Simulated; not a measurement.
# Cs2Se6Cd2Zn2, r2SCAN: a self-consistent calculation at fixed positions

Program: an electronic-structure code (development build), plane waves with its own PAW datasets. The cell is a known structure type with other elements put in, then strained and with its atoms displaced. It was generated, and needn't be a real material.

## Input

Lengths are in Å, energies in eV and positions fractional. Keys for the starting density, mixing and convergence are left out.

```yaml
crystal:
  lattice:
    - [3.971211, 0.035841, -0.022035]
    - [1.917466, -7.547829, -0.083781]
    - [0.058193, -0.101075, -10.62511]
  atoms:
    - { symbol: Cs, position: [0.726362, 0.512262, 0.735198] }
    - { symbol: Cs, position: [0.2946, 0.501276, 0.244597] }
    - { symbol: Se, position: [0.004624, 0.892917, 0.753675] }
    - { symbol: Se, position: [0.960738, 0.102858, 0.258394] }
    - { symbol: Cd, position: [0.023694, 0.00544, 0.008606] }
    - { symbol: Cd, position: [0.010284, 0.986198, 0.4976] }
    - { symbol: Se, position: [0.3518, 0.234722, 0.942864] }
    - { symbol: Se, position: [0.650534, 0.737204, 0.433049] }
    - { symbol: Se, position: [0.597875, 0.76515, 0.062365] }
    - { symbol: Se, position: [0.374832, 0.241689, 0.554209] }
    - { symbol: Zn, position: [0.487656, 0.081123, 0.746844] }
    - { symbol: Zn, position: [0.584607, 0.914805, 0.246363] }
kpoints:
  mp_grid: { grid: [5, 3, 2], shift: [0.5, 0.0, 0.0] }
magnetization:
  spin_polarized: false
scf:
  occupations: { method: fermi_dirac }
  lower_state_search: "off"
hamiltonian:
  pseudopotentials: { kind: paw }
  xc: r2scan
basis:
  ecutwfc: 500
```

## Result

- Free energy: -67436.8633 eV per cell, -5619.7386 eV per atom (its zero depends on the PAW datasets)
- Energy extrapolated to zero smearing: -67436.6924 eV per cell
- Valence electrons: 178
- k-points at the start of the run: 16
- Spin: not polarised

Electrons near each atom are the smooth valence density's integral over a sphere (radii in Å: Cs 1.40, Se 1.40, Cd 1.40, Zn 1.40). The spheres may overlap, only waves up to 11 Å⁻¹ are summed, and the values aren't ionic charges.

| Atom | Electrons |
|---|---|
| Cs 1 | 6.71 |
| Cs 2 | 6.73 |
| Se 3 | 15.17 |
| Se 4 | 15.16 |
| Cd 5 | 18.73 |
| Cd 6 | 18.63 |
| Se 7 | 15.07 |
| Se 8 | 15.05 |
| Se 9 | 15.11 |
| Se 10 | 15.02 |
| Zn 11 | 11.55 |
| Zn 12 | 11.59 |

Long-wave Fourier components of the smooth valence density, as its integral over the cell times exp(-iG·r), in electrons:

| h k l | d, Å | Re | Im |
|---|---|---|---|
| 0 0 1 | 10.623 | -0.86 | -2.97 |
| 0 1 0 | 7.564 | 67.7 | 2.13 |
| 0 1 1 | 6.218 | 16.9 | -1.60 |
| 0 1 -1 | 6.106 | -10.9 | -0.47 |
| 0 0 2 | 5.312 | 14.4 | -0.68 |
| 0 1 2 | 4.387 | 6.46 | -2.57 |
| 0 1 -2 | 4.308 | 5.73 | -1.74 |
| 1 0 0 | 3.858 | 1.91 | 2.09 |
| 1 1 0 | 3.823 | -2.18 | 1.16 |
| 0 2 0 | 3.782 | 5.42 | -2.02 |
| 1 0 1 | 3.633 | 11.8 | -5.44 |
| 1 0 -1 | 3.619 | -15.5 | -5.30 |
| 1 1 1 | 3.616 | -20.5 | -7.69 |
| 0 2 1 | 3.585 | -5.70 | 0.52 |

This state isn't known to be the ground state.
